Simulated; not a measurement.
# ScMn4Al8, BLYP: a self-consistent calculation at fixed positions

Program: an electronic-structure code (development build), plane waves with its own PAW datasets. The cell is strained, with displaced atoms. It was generated, and needn't be a real material.

## Input

Lengths are in Å, energies in eV and positions fractional. Keys for the starting density, mixing and convergence are left out.

```yaml
crystal:
  lattice:
    - [0.030437, -0.113941, 4.917285]
    - [4.355236, -4.429233, 2.583738]
    - [4.388025, 4.492459, -2.530994]
  atoms:
    - { symbol: Sc, position: [0.989381, 0.982669, 0.981881] }
    - { symbol: Mn, position: [0.488829, 0.004503, 0.490324] }
    - { symbol: Mn, position: [0.48287, 0.502059, 0.002816] }
    - { symbol: Mn, position: [0.984163, 0.988177, 0.529645] }
    - { symbol: Mn, position: [0.012191, 0.477066, 0.005863] }
    - { symbol: Al, position: [0.52154, 0.778996, 0.802261] }
    - { symbol: Al, position: [0.280855, 0.220682, 0.770166] }
    - { symbol: Al, position: [0.492131, 0.207689, 0.213979] }
    - { symbol: Al, position: [0.737914, 0.782076, 0.218363] }
    - { symbol: Al, position: [0.991517, 0.328713, 0.339883] }
    - { symbol: Al, position: [0.324169, 0.668357, 0.319717] }
    - { symbol: Al, position: [0.988284, 0.652991, 0.682307] }
    - { symbol: Al, position: [0.712822, 0.313829, 0.675348] }
kpoints:
  mp_grid: { grid: [4, 3, 3], shift: [0.0, 0.5, 0.5] }
magnetization:
  spin_polarized: false
scf:
  occupations: { method: fermi_dirac }
  lower_state_search: "off"
hamiltonian:
  pseudopotentials: { kind: paw }
  xc: blyp
basis:
  ecutwfc: 420
```

## Result

- Free energy: -22093.5999 eV per cell, -1699.5077 eV per atom (its zero depends on the PAW datasets)
- Energy extrapolated to zero smearing: -22093.4478 eV per cell
- Valence electrons: 95
- k-points at the start of the run: 19
- Spin: not polarised

Electrons near each atom are the smooth valence density's integral over a sphere (radii in Å: Sc 1.40, Mn 1.40, Al 1.40). The spheres may overlap, only waves up to 11 Å⁻¹ are summed, and the values aren't ionic charges.

| Atom | Electrons |
|---|---|
| Sc 1 | 9.61 |
| Mn 2 | 14.96 |
| Mn 3 | 14.94 |
| Mn 4 | 15.01 |
| Mn 5 | 15.07 |
| Al 6 | 2.47 |
| Al 7 | 2.58 |
| Al 8 | 2.49 |
| Al 9 | 2.51 |
| Al 10 | 2.28 |
| Al 11 | 2.31 |
| Al 12 | 2.38 |
| Al 13 | 2.43 |

Long-wave Fourier components of the smooth valence density, as its integral over the cell times exp(-iG·r), in electrons:

| h k l | d, Å | Re | Im |
|---|---|---|---|
| 0 0 1 | 6.248 | 7.69 | 2.13 |
| 0 1 0 | 6.157 | 7.20 | -0.34 |
| 0 1 -1 | 4.400 | -40.2 | -3.79 |
| 1 1 -1 | 4.376 | 6.77 | -3.48 |
| 0 1 1 | 4.371 | -40.3 | 2.22 |
| 1 1 0 | 4.307 | 5.38 | 3.24 |
| 1 0 -1 | 4.260 | 6.86 | -6.15 |
| 1 0 0 | 4.209 | 6.81 | -0.96 |
| 1 1 -2 | 3.135 | 4.72 | 5.75 |
| 1 2 -1 | 3.129 | 6.59 | -2.73 |
| 0 0 2 | 3.124 | 44.6 | -2.20 |
| 1 2 0 | 3.099 | 5.27 | 5.71 |
| 1 0 -2 | 3.086 | 4.91 | 2.88 |
| 0 2 0 | 3.078 | 44.7 | 4.90 |

This state isn't known to be the ground state.
